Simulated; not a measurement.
# S8Lu4Cd2, a composed functional: a self-consistent calculation at fixed positions

Program: an electronic-structure code (development build), plane waves with its own PAW datasets. The cell matches entry 1537166 of the Crystallography Open Database, at 1.003 times its volume per atom.

## Input

Lengths are in Å, energies in eV and positions fractional. Keys for the starting density, mixing and convergence are left out.

```yaml
crystal:
  lattice:
    - [0.0, 5.478346, 5.478346]
    - [5.478346, 0.0, 5.478346]
    - [5.478346, 5.478346, 0.0]
  atoms:
    - { symbol: S, position: [0.378, 0.378, 0.378] }
    - { symbol: S, position: [0.384, 0.872, 0.872] }
    - { symbol: S, position: [0.378, 0.378, 0.866] }
    - { symbol: S, position: [0.872, 0.384, 0.872] }
    - { symbol: S, position: [0.866, 0.378, 0.378] }
    - { symbol: S, position: [0.872, 0.872, 0.872] }
    - { symbol: S, position: [0.378, 0.866, 0.378] }
    - { symbol: S, position: [0.872, 0.872, 0.384] }
    - { symbol: Lu, position: [0.625, 0.625, 0.625] }
    - { symbol: Lu, position: [0.125, 0.625, 0.625] }
    - { symbol: Lu, position: [0.625, 0.625, 0.125] }
    - { symbol: Lu, position: [0.625, 0.125, 0.625] }
    - { symbol: Cd, position: [0.0, 0.0, 0.0] }
    - { symbol: Cd, position: [0.25, 0.25, 0.25] }
kpoints:
  mp_grid: { grid: [3, 3, 3], shift: [0.0, 0.0, 0.0] }
magnetization:
  spin_polarized: false
scf:
  occupations: { method: fermi_dirac }
  lower_state_search: "off"
hamiltonian:
  pseudopotentials: { kind: paw }
  xc: { exchange: slater, correlation: lyp }
basis:
  ecutwfc: 420
```

## Result

- Free energy: -80569.5855 eV per cell, -5754.9704 eV per atom (its zero depends on the PAW datasets)
- Energy extrapolated to zero smearing: -80569.5829 eV per cell
- Valence electrons: 188
- k-points at the start of the run: 4
- Spin: not polarised

Electrons near each atom are the smooth valence density's integral over a sphere (radii in Å: S 1.32, Lu 1.40, Cd 1.40). The spheres may overlap, only waves up to 11 Å⁻¹ are summed, and the values aren't ionic charges.

| Atom | Electrons |
|---|---|
| S 1 | 5.38 |
| S 2 | 5.38 |
| S 3 | 5.38 |
| S 4 | 5.38 |
| S 5 | 5.38 |
| S 6 | 5.38 |
| S 7 | 5.38 |
| S 8 | 5.38 |
| Lu 9 | 22.88 |
| Lu 10 | 22.88 |
| Lu 11 | 22.88 |
| Lu 12 | 22.88 |
| Cd 13 | 18.93 |
| Cd 14 | 18.93 |

Long-wave Fourier components of the smooth valence density, as its integral over the cell times exp(-iG·r), in electrons:

| h k l | d, Å | Re | Im |
|---|---|---|---|
| 0 1 0 | 6.326 | -14.6 | 14.6 |
| 1 0 0 | 6.326 | -14.6 | 14.6 |
| 1 1 1 | 6.326 | -14.6 | -14.6 |
| 0 0 1 | 6.326 | -14.6 | 14.6 |
| 1 2 1 | 3.874 | 30.8 | 0.00 |
| 2 1 1 | 3.874 | 30.8 | 0.00 |
| 0 1 -1 | 3.874 | 30.8 | 0.00 |
| 1 0 -1 | 3.874 | 30.8 | 0.00 |
| 1 1 2 | 3.874 | 30.8 | 0.00 |
| 1 -1 0 | 3.874 | 30.8 | 0.00 |
| 1 2 2 | 3.304 | 39.6 | -39.6 |
| 2 1 2 | 3.304 | 39.6 | -39.6 |
| 0 2 1 | 3.304 | 39.6 | 39.6 |
| 1 2 0 | 3.304 | 39.6 | 39.6 |

This state isn't known to be the ground state.
